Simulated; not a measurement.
# Sr2B4Ir4, a composed functional: a self-consistent calculation at fixed positions

Program: an electronic-structure code (development build), plane waves with its own PAW datasets. The cell is strained, with displaced atoms. It was generated, and needn't be a real material.

## Input

Lengths are in Å, energies in eV and positions fractional. Keys for the starting density, mixing and convergence are left out.

```yaml
crystal:
  lattice:
    - [-0.013032, 4.798373, 3.077007]
    - [-0.060918, -4.74164, 2.988487]
    - [5.43388, -0.001065, -3.098531]
  atoms:
    - { symbol: Sr, position: [0.959546, 0.986145, 0.987832] }
    - { symbol: Sr, position: [0.737581, 0.244228, 0.503664] }
    - { symbol: B, position: [0.316, 0.653832, 0.992313] }
    - { symbol: B, position: [0.701037, 0.341581, 0.002152] }
    - { symbol: B, position: [0.432182, 0.570993, 0.508393] }
    - { symbol: B, position: [0.07978, 0.944495, 0.524578] }
    - { symbol: Ir, position: [0.398986, 0.373323, 0.758412] }
    - { symbol: Ir, position: [0.640206, 0.637744, 0.278096] }
    - { symbol: Ir, position: [0.397757, 0.881373, 0.786954] }
    - { symbol: Ir, position: [0.113578, 0.582769, 0.228247] }
kpoints:
  mp_grid: { grid: [4, 4, 4], shift: [0.0, 0.0, 0.5] }
magnetization:
  spin_polarized: false
scf:
  occupations: { method: fermi_dirac }
  lower_state_search: "off"
hamiltonian:
  pseudopotentials: { kind: paw }
  xc: { exchange: b88, correlation: pbe }
basis:
  ecutwfc: 420
```

## Result

- Free energy: -55645.5336 eV per cell, -5564.5534 eV per atom (its zero depends on the PAW datasets)
- Energy extrapolated to zero smearing: -55645.5060 eV per cell
- Valence electrons: 100
- k-points at the start of the run: 32
- Spin: not polarised

Electrons near each atom are the smooth valence density's integral over a sphere (radii in Å: Sr 1.40, B 1.15, Ir 1.40). The spheres may overlap, only waves up to 11 Å⁻¹ are summed, and the values aren't ionic charges.

| Atom | Electrons |
|---|---|
| Sr 1 | 8.19 |
| Sr 2 | 8.13 |
| B 3 | 3.12 |
| B 4 | 3.34 |
| B 5 | 3.02 |
| B 6 | 2.94 |
| Ir 7 | 16.45 |
| Ir 8 | 16.27 |
| Ir 9 | 16.30 |
| Ir 10 | 16.33 |

Long-wave Fourier components of the smooth valence density, as its integral over the cell times exp(-iG·r), in electrons:

| h k l | d, Å | Re | Im |
|---|---|---|---|
| 0 0 1 | 5.396 | 3.51 | 1.25 |
| 1 -1 0 | 4.769 | 0.35 | 2.73 |
| 1 0 -1 | 4.684 | -11.7 | 13.9 |
| 0 1 -1 | 4.638 | -11.4 | -14.6 |
| 1 0 0 | 4.629 | -15.4 | -7.62 |
| 0 1 0 | 4.546 | -15.0 | 11.7 |
| 1 -1 1 | 3.592 | 3.76 | 2.40 |
| 1 -1 -1 | 3.555 | -1.71 | 1.20 |
| 1 1 -1 | 3.032 | 0.03 | -3.02 |
| 1 0 -2 | 2.972 | 17.9 | 23.0 |
| 0 1 -2 | 2.971 | 21.6 | -17.0 |
| 1 0 1 | 2.930 | 16.3 | -22.2 |
| 0 1 1 | 2.899 | 16.4 | 19.3 |
| 2 -1 -1 | 2.746 | -6.66 | -2.72 |

This state isn't known to be the ground state.
